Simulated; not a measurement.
# CoC2N2SeS, PBE: a self-consistent calculation at fixed positions

Program: an electronic-structure code (development build), plane waves with its own PAW datasets. The cell is a crystal's, with a point defect. It was generated, and needn't be a real material.

## Input

Lengths are in Å, energies in eV and positions fractional. Keys for the starting density, mixing and convergence are left out.

```yaml
crystal:
  lattice:
    - [0.034867, 3.856827, 0.02399]
    - [5.502196, -1.878823, -0.018833]
    - [1.763461, -0.022424, -6.195423]
  atoms:
    - { symbol: Co, position: [0.99734, 0.973463, 9.7e-05] }
    - { symbol: C, position: [0.765328, 0.534155, 0.786289] }
    - { symbol: C, position: [0.219619, 0.489755, 0.215983] }
    - { symbol: "N", position: [0.866125, 0.750994, 0.828009] }
    - { symbol: "N", position: [0.142572, 0.26819, 0.185978] }
    - { symbol: Se, position: [0.61704, 0.237544, 0.738192] }
    - { symbol: S, position: [0.378022, 0.745527, 0.276445] }
kpoints:
  mp_grid: { grid: [5, 4, 3], shift: [0.0, 0.5, 0.5] }
magnetization:
  spin_polarized: false
scf:
  occupations: { method: fermi_dirac }
  lower_state_search: "off"
hamiltonian:
  pseudopotentials: { kind: paw }
  xc: pbe
total_charge: 1
basis:
  ecutwfc: 420
```

## Result

- Free energy: -12766.6717 eV per cell, -1823.8102 eV per atom (its zero depends on the PAW datasets)
- Energy extrapolated to zero smearing: -12766.6285 eV per cell
- Valence electrons: 56
- k-points at the start of the run: 30
- Spin: not polarised

Electrons near each atom are the smooth valence density's integral over a sphere (radii in Å: Co 1.39, C 1.06, N 1.02, Se 1.40, S 1.32). The spheres may overlap, only waves up to 11 Å⁻¹ are summed, and the values aren't ionic charges.

| Atom | Electrons |
|---|---|
| Co 1 | 16.31 |
| C 2 | 4.29 |
| C 3 | 4.49 |
| N 4 | 5.02 |
| N 5 | 4.92 |
| Se 6 | 15.09 |
| S 7 | 5.59 |

Long-wave Fourier components of the smooth valence density, as its integral over the cell times exp(-iG·r), in electrons:

| h k l | d, Å | Re | Im |
|---|---|---|---|
| 0 0 1 | 6.193 | 19.1 | 9.23 |
| 0 1 0 | 5.306 | 8.99 | -6.26 |
| 0 1 1 | 4.722 | 21.7 | 4.88 |
| 1 0 0 | 3.649 | 7.93 | 5.85 |
| 1 -1 0 | 3.600 | 7.94 | -7.62 |
| 0 1 -1 | 3.573 | 4.32 | 1.46 |
| 1 -1 -1 | 3.265 | -2.87 | 3.83 |
| 1 0 1 | 3.264 | -2.98 | -6.30 |
| 0 0 2 | 3.096 | -8.93 | -0.29 |
| 0 1 2 | 3.067 | 8.10 | 10.7 |
| 1 0 -1 | 3.036 | 33.2 | 6.48 |
| 1 -1 1 | 2.980 | 32.5 | -7.29 |
| 0 2 1 | 2.725 | 13.6 | -3.78 |
| 0 2 0 | 2.653 | -3.13 | 2.29 |

This state isn't known to be the ground state.
